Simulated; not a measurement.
# Mo2S4, a composed functional: a self-consistent calculation at fixed positions

Program: an electronic-structure code (development build), plane waves with its own PAW datasets. The cell matches entry 9009144 of the Crystallography Open Database, at 1.042 times its volume per atom.

## Input

Lengths are in Å, energies in eV and positions fractional. Keys for the starting density, mixing and convergence are left out.

```yaml
crystal:
  lattice:
    - [3.20420177, 0.0, 0.0]
    - [-1.60210088, 2.77492349, 0.0]
    - [0.0, 0.0, 12.46540335]
  atoms:
    - { symbol: Mo, position: [0.33333, 0.66667, 0.25] }
    - { symbol: Mo, position: [0.66666, 0.33333, 0.75] }
    - { symbol: S, position: [0.33333, 0.66667, 0.629] }
    - { symbol: S, position: [0.66666, 0.33333, 0.129] }
    - { symbol: S, position: [0.33333, 0.66667, 0.871] }
    - { symbol: S, position: [0.66667, 0.33334, 0.371] }
kpoints:
  mp_grid: { grid: [6, 6, 2], shift: [0.0, 0.0, 0.5] }
magnetization:
  spin_polarized: false
scf:
  occupations: { method: fermi_dirac, width: 0.0781 }
  lower_state_search: "off"
hamiltonian:
  pseudopotentials: { kind: paw }
  xc:
    exchange: { pbe: { weight: 1.0, kappa: 1.049, mu: 0.271 } }
    correlation: lyp
basis:
  ecutwfc: 420
```

## Result

- Free energy: -13649.3317 eV per cell, -2274.8886 eV per atom (its zero depends on the PAW datasets)
- Energy extrapolated to zero smearing: -13649.3311 eV per cell
- Valence electrons: 52
- k-points at the start of the run: 7
- Spin: not polarised

Electrons near each atom are the smooth valence density's integral over a sphere (radii in Å: Mo 1.40, S 1.32). The spheres may overlap, only waves up to 11 Å⁻¹ are summed, and the values aren't ionic charges.

| Atom | Electrons |
|---|---|
| Mo 1 | 12.99 |
| Mo 2 | 12.99 |
| S 3 | 5.55 |
| S 4 | 5.55 |
| S 5 | 5.55 |
| S 6 | 5.55 |

Long-wave Fourier components of the smooth valence density, as its integral over the cell times exp(-iG·r), in electrons:

| h k l | d, Å | Re | Im |
|---|---|---|---|
| 0 0 2 | 6.233 | -24.8 | 0.00 |
| 0 0 4 | 3.116 | 4.99 | 0.00 |
| 1 0 0 | 2.775 | -11.8 | 0.00 |
| 0 1 0 | 2.775 | -11.8 | 0.00 |
| 1 -1 0 | 2.775 | -11.8 | 0.00 |
| 1 0 1 | 2.709 | -6.41 | 0.00 |
| 1 0 -1 | 2.709 | 6.41 | 0.00 |
| 0 1 1 | 2.709 | 6.41 | 0.00 |
| 0 1 -1 | 2.709 | -6.41 | 0.00 |
| 1 -1 1 | 2.709 | 6.41 | 0.00 |
| 1 -1 -1 | 2.709 | -6.41 | 0.00 |
| 1 0 2 | 2.535 | 6.52 | 0.00 |
| 1 0 -2 | 2.535 | 6.52 | 0.00 |
| 0 1 2 | 2.535 | 6.52 | 0.00 |

This state isn't known to be the ground state.
